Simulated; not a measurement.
# Cl4F11, a composed functional: a self-consistent calculation at fixed positions

Program: an electronic-structure code (development build), plane waves with its own PAW datasets. The cell is a crystal's, with a point defect. It was generated, and needn't be a real material.

## Input

Lengths are in Å, energies in eV and positions fractional. Keys for the starting density, mixing and convergence are left out.

```yaml
crystal:
  lattice:
    - [9.043238, 0.065429, 0.027873]
    - [0.045177, 6.135586, 0.078832]
    - [0.014284, 0.058509, 4.615276]
  atoms:
    - { symbol: Cl, position: [0.167764, 0.235718, 0.369915] }
    - { symbol: Cl, position: [0.334075, 0.742753, 0.906399] }
    - { symbol: Cl, position: [0.655297, 0.288545, 0.124665] }
    - { symbol: Cl, position: [0.819007, 0.791276, 0.612525] }
    - { symbol: F, position: [0.041134, 0.229249, 0.120546] }
    - { symbol: F, position: [0.448991, 0.759166, 0.566626] }
    - { symbol: F, position: [0.554646, 0.243208, 0.389638] }
    - { symbol: F, position: [0.142249, 0.535135, 0.365922] }
    - { symbol: F, position: [0.364938, 0.464067, 0.875713] }
    - { symbol: F, position: [0.623646, 0.989471, 0.139761] }
    - { symbol: F, position: [0.859748, 0.05641, 0.641526] }
    - { symbol: F, position: [0.853051, 0.452508, 0.618349] }
    - { symbol: F, position: [0.653576, 0.55709, 0.161059] }
    - { symbol: F, position: [0.362101, 0.06221, 0.847252] }
    - { symbol: F, position: [0.140299, 0.002468, 0.385331] }
kpoints:
  mp_grid: { grid: [2, 3, 4], shift: [0.0, 0.5, 0.5] }
magnetization:
  spin_polarized: false
scf:
  occupations: { method: fermi_dirac }
  lower_state_search: "off"
hamiltonian:
  pseudopotentials: { kind: paw }
  xc: { exchange: rpbe, correlation: pbe }
basis:
  ecutwfc: 420
```

## Result

- Free energy: -13222.7833 eV per cell, -881.5189 eV per atom (its zero depends on the PAW datasets)
- Energy extrapolated to zero smearing: -13222.6797 eV per cell
- Valence electrons: 105
- k-points at the start of the run: 12
- Spin: not polarised

Electrons near each atom are the smooth valence density's integral over a sphere (radii in Å: Cl 1.28, F 0.96). The spheres may overlap, only waves up to 11 Å⁻¹ are summed, and the values aren't ionic charges.

| Atom | Electrons |
|---|---|
| Cl 1 | 7.84 |
| Cl 2 | 6.20 |
| Cl 3 | 7.26 |
| Cl 4 | 6.24 |
| F 5 | 6.72 |
| F 6 | 6.52 |
| F 7 | 6.80 |
| F 8 | 6.62 |
| F 9 | 6.63 |
| F 10 | 6.63 |
| F 11 | 6.65 |
| F 12 | 6.52 |
| F 13 | 6.70 |
| F 14 | 6.56 |
| F 15 | 6.95 |

Long-wave Fourier components of the smooth valence density, as its integral over the cell times exp(-iG·r), in electrons:

| h k l | d, Å | Re | Im |
|---|---|---|---|
| 1 0 0 | 9.042 | -7.81 | -1.25 |
| 0 1 0 | 6.134 | 1.89 | -10.4 |
| 1 1 0 | 5.111 | 2.01 | -7.92 |
| 1 -1 0 | 5.042 | -0.24 | 6.37 |
| 0 0 1 | 4.614 | -7.64 | -6.96 |
| 2 0 0 | 4.521 | -3.82 | -3.64 |
| 1 0 1 | 4.120 | -11.9 | -4.63 |
| 1 0 -1 | 4.100 | -14.4 | -0.14 |
| 0 1 1 | 3.733 | -13.9 | -2.03 |
| 2 1 0 | 3.665 | -9.73 | -5.75 |
| 0 1 -1 | 3.643 | 10.3 | -5.83 |
| 2 -1 0 | 3.614 | 15.9 | 5.15 |
| 1 1 1 | 3.467 | 0.62 | 1.06 |
| 1 -1 -1 | 3.434 | 3.05 | 3.28 |

This state isn't known to be the ground state.
